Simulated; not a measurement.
# Be2V4O8, r2SCAN: a self-consistent calculation at fixed positions

Program: an electronic-structure code (development build), plane waves with its own PAW datasets. The cell is a known structure type with other elements put in, at an estimated volume. It was generated, and needn't be a real material.

## Input

Lengths are in Å, energies in eV and positions fractional. Keys for the starting density, mixing and convergence are left out.

```yaml
crystal:
  lattice:
    - [0.0, 3.993423, 3.993423]
    - [3.993423, 0.0, 3.993423]
    - [3.993423, 3.993423, 0.0]
  atoms:
    - { symbol: Be, position: [0.0, 0.0, 0.0] }
    - { symbol: Be, position: [0.25, 0.25, 0.25] }
    - { symbol: V, position: [0.625, 0.625, 0.625] }
    - { symbol: V, position: [0.125, 0.625, 0.625] }
    - { symbol: V, position: [0.625, 0.625, 0.125] }
    - { symbol: V, position: [0.625, 0.125, 0.625] }
    - { symbol: O, position: [0.376, 0.376, 0.376] }
    - { symbol: O, position: [0.378, 0.874, 0.874] }
    - { symbol: O, position: [0.376, 0.376, 0.872] }
    - { symbol: O, position: [0.874, 0.378, 0.874] }
    - { symbol: O, position: [0.872, 0.376, 0.376] }
    - { symbol: O, position: [0.874, 0.874, 0.874] }
    - { symbol: O, position: [0.376, 0.872, 0.376] }
    - { symbol: O, position: [0.874, 0.874, 0.378] }
kpoints:
  mp_grid: { grid: [4, 4, 4], shift: [0.0, 0.0, 0.0] }
magnetization:
  spin_polarized: false
scf:
  occupations: { method: fermi_dirac, width: 0.0108 }
  lower_state_search: "off"
hamiltonian:
  pseudopotentials: { kind: paw }
  xc: r2scan
basis:
  ecutwfc: 500
```

## Result

- Free energy: -16418.3949 eV per cell, -1172.7425 eV per atom (its zero depends on the PAW datasets)
- Energy extrapolated to zero smearing: -16418.3896 eV per cell
- Valence electrons: 104
- k-points at the start of the run: 8
- Spin: not polarised

Electrons near each atom are the smooth valence density's integral over a sphere (radii in Å: Be 1.31, V 1.40, O 0.95). The spheres may overlap, only waves up to 11 Å⁻¹ are summed, and the values aren't ionic charges.

| Atom | Electrons |
|---|---|
| Be 1 | 3.14 |
| Be 2 | 3.14 |
| V 3 | 13.14 |
| V 4 | 13.14 |
| V 5 | 13.14 |
| V 6 | 13.14 |
| O 7 | 5.83 |
| O 8 | 5.83 |
| O 9 | 5.83 |
| O 10 | 5.83 |
| O 11 | 5.83 |
| O 12 | 5.83 |
| O 13 | 5.83 |
| O 14 | 5.83 |

Long-wave Fourier components of the smooth valence density, as its integral over the cell times exp(-iG·r), in electrons:

| h k l | d, Å | Re | Im |
|---|---|---|---|
| 0 1 0 | 4.611 | -13.9 | 13.9 |
| 1 0 0 | 4.611 | -13.9 | 13.9 |
| 0 0 1 | 4.611 | -13.9 | 13.9 |
| 1 1 1 | 4.611 | -13.9 | -13.9 |
| 1 2 1 | 2.824 | 0.73 | 0.00 |
| 1 -1 0 | 2.824 | 0.73 | 0.00 |
| 2 1 1 | 2.824 | 0.73 | 0.00 |
| 0 1 -1 | 2.824 | 0.73 | 0.00 |
| 1 0 -1 | 2.824 | 0.73 | 0.00 |
| 1 1 2 | 2.824 | 0.73 | 0.00 |
| 1 2 0 | 2.408 | 9.95 | 9.95 |
| 2 1 0 | 2.408 | 9.95 | 9.95 |
| 0 2 1 | 2.408 | 9.95 | 9.95 |
| 1 1 -1 | 2.408 | 9.95 | -9.95 |

This state isn't known to be the ground state.
